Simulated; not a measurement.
# Cd2In2Ca, r2SCAN: a self-consistent calculation at fixed positions

Program: an electronic-structure code (development build), plane waves with its own PAW datasets. The cell is a known structure type with other elements put in, then strained and with its atoms displaced. It was generated, and needn't be a real material.

## Input

Lengths are in Å, energies in eV and positions fractional. Keys for the starting density, mixing and convergence are left out.

```yaml
crystal:
  lattice:
    - [2.319543, 4.008388, 0.021425]
    - [-2.308268, 4.001878, 0.022859]
    - [-0.002343, 0.04178, 7.535979]
  atoms:
    - { symbol: Cd, position: [0.346351, 0.362764, 0.646247] }
    - { symbol: Cd, position: [0.618667, 0.687356, 0.352243] }
    - { symbol: In, position: [0.411735, 0.316527, 0.235946] }
    - { symbol: In, position: [0.727182, 0.63116, 0.767064] }
    - { symbol: Ca, position: [0.963425, 0.017162, 0.994461] }
kpoints:
  mp_grid: { grid: [5, 5, 3], shift: [0.0, 0.5, 0.0] }
magnetization:
  spin_polarized: false
scf:
  occupations: { method: fermi_dirac }
  lower_state_search: "off"
hamiltonian:
  pseudopotentials: { kind: paw }
  xc: r2scan
basis:
  ecutwfc: 500
```

## Result

- Free energy: -29581.3687 eV per cell, -5916.2737 eV per atom (its zero depends on the PAW datasets)
- Energy extrapolated to zero smearing: -29581.3227 eV per cell
- Valence electrons: 76
- k-points at the start of the run: 38
- Spin: not polarised

Electrons near each atom are the smooth valence density's integral over a sphere (radii in Å: Cd 1.40, In 1.40, Ca 1.40). The spheres may overlap, only waves up to 11 Å⁻¹ are summed, and the values aren't ionic charges.

| Atom | Electrons |
|---|---|
| Cd 1 | 18.77 |
| Cd 2 | 18.82 |
| In 3 | 11.61 |
| In 4 | 11.57 |
| Ca 5 | 8.42 |

Long-wave Fourier components of the smooth valence density, as its integral over the cell times exp(-iG·r), in electrons:

| h k l | d, Å | Re | Im |
|---|---|---|---|
| 0 0 1 | 7.536 | -11.3 | 0.18 |
| 1 0 0 | 4.012 | -23.2 | 3.64 |
| 1 1 0 | 4.005 | -9.78 | 3.29 |
| 0 1 0 | 4.002 | -19.6 | 0.15 |
| 0 0 2 | 3.768 | -19.4 | 0.71 |
| 1 1 1 | 3.553 | 3.36 | -2.46 |
| 1 0 1 | 3.549 | 21.7 | 11.7 |
| 0 1 1 | 3.544 | 20.4 | -7.33 |
| 1 0 -1 | 3.534 | 12.1 | -4.98 |
| 0 1 -1 | 3.526 | 8.59 | 3.18 |
| 1 1 -1 | 3.520 | 18.3 | 3.36 |
| 1 1 2 | 2.760 | 38.0 | -2.25 |
| 1 0 2 | 2.753 | -4.08 | -2.42 |
| 0 1 2 | 2.752 | -6.55 | 3.07 |

This state isn't known to be the ground state.
